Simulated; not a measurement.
# Sr2N, a composed functional: a self-consistent calculation at fixed positions

Program: an electronic-structure code (development build), plane waves with its own PAW datasets. The cell is a crystal's, with a point defect. It was generated, and needn't be a real material.

## Input

Lengths are in Å, energies in eV and positions fractional. Keys for the starting density, mixing and convergence are left out.

```yaml
crystal:
  lattice:
    - [2.001706, 3.469513, 0.000837]
    - [-2.003998, 3.470836, -0.007226]
    - [-1.987743, 1.150297, 7.671383]
  atoms:
    - { symbol: Sr, position: [0.28774, 0.443318, 0.8435] }
    - { symbol: Sr, position: [0.714703, 0.560966, 0.158704] }
    - { symbol: "N", position: [0.505261, 0.979664, 0.490002] }
kpoints:
  mp_grid: { grid: [3, 3, 1], shift: [0, 0, 0] }
magnetization:
  spin_polarized: false
scf:
  occupations: { method: fermi_dirac }
hamiltonian:
  pseudopotentials: { kind: paw }
  xc:
    exchange: pbe
    correlation: pbe
    exx: { coeff: 0.303, omega: 0.264 }
basis:
  ecutwfc: 420
```

## Result

The hybrid ran on the mesh above. Its free energy and density were then corrected to a 5×5×3 mesh, by adding the change that a PBE run showed between the two meshes.

- Free energy: -7472.5029 eV per cell, -2490.8343 eV per atom (its zero depends on the PAW datasets)
- Valence electrons: 25
- k-points at the start of the run: 5
- Spin: not polarised

Electrons near each atom are the smooth valence density's integral over a sphere (radii in Å: Sr 1.40, N 1.02). The spheres may overlap, only waves up to 11 Å⁻¹ are summed, and the values aren't ionic charges.

| Atom | Electrons |
|---|---|
| Sr 1 | 8.01 |
| Sr 2 | 8.01 |
| N 3 | 4.21 |

Long-wave Fourier components of the smooth valence density, as its integral over the cell times exp(-iG·r), in electrons:

| h k l | d, Å | Re | Im |
|---|---|---|---|
| 0 0 1 | 7.676 | 4.43 | -0.38 |
| 0 0 2 | 3.838 | -0.36 | 0.59 |
| 1 1 0 | 3.432 | -4.95 | -0.32 |
| 1 0 0 | 3.431 | -5.88 | 0.14 |
| 0 1 1 | 3.429 | -5.83 | -0.68 |
| 0 1 0 | 3.327 | -5.64 | 0.61 |
| 1 1 1 | 3.321 | -5.57 | 0.82 |
| 1 0 -1 | 3.319 | -5.90 | -0.34 |
| 1 1 -1 | 2.974 | 10.2 | -0.02 |
| 1 0 1 | 2.974 | 9.62 | 0.02 |
| 0 1 2 | 2.966 | 9.78 | 0.69 |
| 0 1 -1 | 2.777 | -9.83 | -0.16 |
| 1 1 2 | 2.769 | -9.86 | -0.39 |
| 1 0 -2 | 2.767 | -9.46 | 0.42 |

A later search on this cell and these settings reached a state 47 meV per atom lower, so the state above isn't the ground state.
